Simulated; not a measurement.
# CuEr, a composed functional: a self-consistent calculation at fixed positions

Program: an electronic-structure code (development build), plane waves with its own PAW datasets. The cell is strained, with displaced atoms. It was generated, and needn't be a real material.

## Input

Lengths are in Å, energies in eV and positions fractional. Keys for the starting density, mixing and convergence are left out.

```yaml
crystal:
  lattice:
    - [3.42807, 0.004579, 0.028246]
    - [0.004579, 3.437871, -0.049443]
    - [0.028246, -0.049443, 3.45104]
  atoms:
    - { symbol: Cu, position: [0.9917, 0.988519, 0.987852] }
    - { symbol: Er, position: [0.506523, 0.499685, 0.49006] }
kpoints:
  mp_grid: { grid: [5, 5, 5], shift: [0.5, 0.0, 0.5] }
magnetization:
  spin_polarized: false
scf:
  occupations: { method: fermi_dirac }
  lower_state_search: "off"
hamiltonian:
  pseudopotentials: { kind: paw }
  xc: { exchange: pbe, correlation: lda }
basis:
  ecutwfc: 420
```

## Result

- Free energy: -18822.8120 eV per cell, -9411.4060 eV per atom (its zero depends on the PAW datasets)
- Energy extrapolated to zero smearing: -18822.5512 eV per cell
- Valence electrons: 41
- k-points at the start of the run: 63
- Spin: not polarised

Electrons near each atom are the smooth valence density's integral over a sphere (radii in Å: Cu 1.40, Er 1.40). The spheres may overlap, only waves up to 11 Å⁻¹ are summed, and the values aren't ionic charges.

| Atom | Electrons |
|---|---|
| Cu 1 | 18.51 |
| Er 2 | 20.06 |

Long-wave Fourier components of the smooth valence density, as the integral over the cell of the density times exp(-iG·r), in electrons:

| h k l | d, Å | Re | Im |
|---|---|---|---|
| 0 0 1 | 3.450 | -0.34 | 0.20 |
| 0 1 0 | 3.437 | -0.36 | 1.09 |
| 1 0 0 | 3.428 | -0.31 | 1.46 |
| 0 1 -1 | 2.470 | 25.8 | -0.82 |
| 1 0 1 | 2.452 | 25.6 | 1.95 |
| 1 1 0 | 2.431 | 25.4 | 1.13 |
| 1 -1 0 | 2.423 | 25.5 | -0.80 |
| 1 0 -1 | 2.412 | 25.3 | -1.59 |
| 0 1 1 | 2.401 | 25.1 | 2.71 |
| 1 -1 1 | 2.013 | 0.92 | 0.44 |
| 1 1 -1 | 1.995 | 1.00 | 1.59 |
| 1 1 1 | 1.979 | 0.76 | 2.00 |
| 1 -1 -1 | 1.954 | 1.03 | -0.01 |
| 0 0 2 | 1.725 | 18.3 | 2.57 |

This state isn't known to be the ground state. Spin polarisation was switched off, and a magnetic state may lie much lower.
